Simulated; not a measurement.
# Se4Cu2O10, r2SCAN: a self-consistent calculation at fixed positions

Program: an electronic-structure code (development build), plane waves with its own PAW datasets. The cell is disordered. It was generated, and needn't be a real material.

## Input

Lengths are in Å, energies in eV and positions fractional. Keys for the starting density, mixing and convergence are left out.

```yaml
crystal:
  lattice:
    - [5.7843, -0.14107, -0.260211]
    - [-0.175378, 6.245191, -0.655894]
    - [-0.375125, 0.543436, 6.857796]
  atoms:
    - { symbol: Se, position: [0.014572, 0.907371, 0.819621] }
    - { symbol: Se, position: [0.343001, 0.094124, 0.215163] }
    - { symbol: Se, position: [0.28635, 0.639263, 0.092957] }
    - { symbol: Se, position: [0.836563, 0.112442, 0.158435] }
    - { symbol: Cu, position: [0.683686, 0.503402, 0.377148] }
    - { symbol: Cu, position: [0.9354, 0.383496, 0.814301] }
    - { symbol: O, position: [0.532481, 0.552691, 0.739919] }
    - { symbol: O, position: [0.270985, 0.957691, 0.547798] }
    - { symbol: O, position: [0.555157, 0.362253, 0.991396] }
    - { symbol: O, position: [0.633231, 0.96316, 0.619962] }
    - { symbol: O, position: [0.03905, 0.204954, 0.491293] }
    - { symbol: O, position: [0.395828, 0.280671, 0.569602] }
    - { symbol: O, position: [0.635549, 0.805322, 0.952795] }
    - { symbol: O, position: [0.046277, 0.76001, 0.355272] }
    - { symbol: O, position: [0.412059, 0.093558, 0.821846] }
    - { symbol: O, position: [0.199345, 0.632833, 0.617694] }
kpoints:
  mp_grid: { grid: [3, 3, 3], shift: [0.0, 0.5, 0.0] }
magnetization:
  spin_polarized: false
scf:
  occupations: { method: fermi_dirac }
  lower_state_search: "off"
hamiltonian:
  pseudopotentials: { kind: paw }
  xc: r2scan
basis:
  ecutwfc: 500
```

## Result

- Free energy: -40809.2281 eV per cell, -2550.5768 eV per atom (its zero depends on the PAW datasets)
- Energy extrapolated to zero smearing: -40809.0073 eV per cell
- Valence electrons: 162
- k-points at the start of the run: 14
- Spin: not polarised

Electrons near each atom are the smooth valence density's integral over a sphere (radii in Å: Se 1.40, Cu 1.40, O 0.95). The spheres may overlap, only waves up to 11 Å⁻¹ are summed, and the values aren't ionic charges.

| Atom | Electrons |
|---|---|
| Se 1 | 14.37 |
| Se 2 | 14.45 |
| Se 3 | 14.46 |
| Se 4 | 14.47 |
| Cu 5 | 17.71 |
| Cu 6 | 17.76 |
| O 7 | 5.16 |
| O 8 | 5.16 |
| O 9 | 5.26 |
| O 10 | 5.18 |
| O 11 | 5.23 |
| O 12 | 5.16 |
| O 13 | 5.24 |
| O 14 | 5.23 |
| O 15 | 5.16 |
| O 16 | 5.18 |

Long-wave Fourier components of the smooth valence density, as its integral over the cell times exp(-iG·r), in electrons:

| h k l | d, Å | Re | Im |
|---|---|---|---|
| 0 0 1 | 6.851 | 8.80 | 2.31 |
| 0 1 0 | 6.272 | 0.38 | -8.41 |
| 1 0 0 | 5.755 | 3.92 | -0.40 |
| 0 1 -1 | 4.695 | 9.32 | 4.54 |
| 1 0 -1 | 4.647 | 4.00 | -16.4 |
| 0 1 1 | 4.561 | 3.45 | -1.66 |
| 1 -1 0 | 4.351 | -4.93 | -13.6 |
| 1 0 1 | 4.200 | 3.45 | 14.6 |
| 1 1 0 | 4.138 | 19.8 | -14.0 |
| 1 -1 -1 | 3.772 | -2.23 | 23.0 |
| 1 1 -1 | 3.697 | 8.68 | 20.9 |
| 1 -1 1 | 3.581 | -16.1 | 15.8 |
| 0 0 2 | 3.426 | -16.1 | 4.88 |
| 1 1 1 | 3.405 | 9.04 | 1.15 |

This state isn't known to be the ground state.
